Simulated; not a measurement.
# Sn2Er2Pd4, PBE +U: a self-consistent calculation at fixed positions

Program: an electronic-structure code (development build), plane waves with its own PAW datasets. The cell matches entry 1524842 of the Crystallography Open Database, at 0.961 times its volume per atom.

## Input

Lengths are in Å, energies in eV and positions fractional. Keys for the starting density, mixing and convergence are left out.

```yaml
crystal:
  lattice:
    - [3.30170996, 6.60341992, 3.30170996]
    - [3.30170996, 0.0, 3.30170996]
    - [-3.30170996, 0.0, 3.30170996]
  atoms:
    - { symbol: Sn, position: [0.0, 0.5, 0.5] }
    - { symbol: Sn, position: [0.5, 0.5, 0.0] }
    - { symbol: Er, position: [0.0, 0.0, 0.0] }
    - { symbol: Er, position: [0.5, 0.0, 0.5] }
    - { symbol: Pd, position: [0.25, 0.25, 0.0] }
    - { symbol: Pd, position: [0.75, 0.25, 0.5] }
    - { symbol: Pd, position: [0.25, 0.75, 0.5] }
    - { symbol: Pd, position: [0.75, 0.75, 0.0] }
kpoints:
  mp_grid: { grid: [3, 5, 4], shift: [0.5, 0.0, 0.0] }
magnetization:
  spin_polarized: true
scf:
  occupations: { method: fermi_dirac }
hamiltonian:
  pseudopotentials: { kind: paw }
  xc: pbe
  hubbard:
    projectors: all-electron-ortho-atomic
    sites: [{ species: Er, l: f, u_eff: 7.25 }]
basis:
  ecutwfc: 420
```

## Result

- Free energy: -64119.2324 eV per cell, -8014.9041 eV per atom (its zero depends on the PAW datasets)
- Energy extrapolated to zero smearing: -64119.1602 eV per cell
- Valence electrons: 144
- k-points at the start of the run: 31 (the crystal's symmetry wasn't imposed)
- Spin: collinear
- Total spin moment of the cell: about 6.2 μB

Electrons near each atom are the smooth valence density's integral over a sphere (radii in Å: Sn 1.40, Er 1.40, Pd 1.40). The spheres may overlap, only waves up to 11 Å⁻¹ are summed, and the values aren't ionic charges. The spin moments are the program's own, from other spheres that don't overlap.

| Atom | Electrons | Spin moment, μB |
|---|---|---|
| Sn 1 | 12.40 | 0.00 |
| Sn 2 | 12.40 | 0.00 |
| Er 3 | 20.02 | 3.03 |
| Er 4 | 20.02 | 3.03 |
| Pd 5 | 17.42 | 0.00 |
| Pd 6 | 17.42 | 0.00 |
| Pd 7 | 17.42 | 0.00 |
| Pd 8 | 17.42 | 0.00 |

Long-wave Fourier components of the smooth valence density, as its integral over the cell times exp(-iG·r), in electrons:

| h k l | d, Å | Re | Im |
|---|---|---|---|
| 2 1 0 | 3.812 | 13.4 | 0.00 |
| 0 1 0 | 3.812 | 13.4 | 0.00 |
| 1 0 1 | 3.812 | 13.4 | 0.00 |
| 1 0 -1 | 3.812 | 13.4 | 0.00 |
| 1 1 1 | 3.302 | -2.01 | 0.00 |
| 1 1 -1 | 3.302 | -2.01 | 0.00 |
| 2 0 0 | 3.302 | -2.01 | 0.00 |
| 3 1 -1 | 2.335 | 72.6 | 0.00 |
| 0 0 2 | 2.335 | 72.6 | 0.00 |
| 1 -1 1 | 2.335 | 72.6 | 0.00 |
| 1 -1 -1 | 2.335 | 72.6 | 0.00 |
| 2 2 0 | 2.335 | 72.6 | 0.00 |
| 3 1 1 | 2.335 | 72.6 | 0.00 |
| 2 1 -2 | 1.991 | 9.66 | 0.00 |

This state isn't known to be the ground state. An open f shell has many self-consistent states, and a run often ends in a higher one.
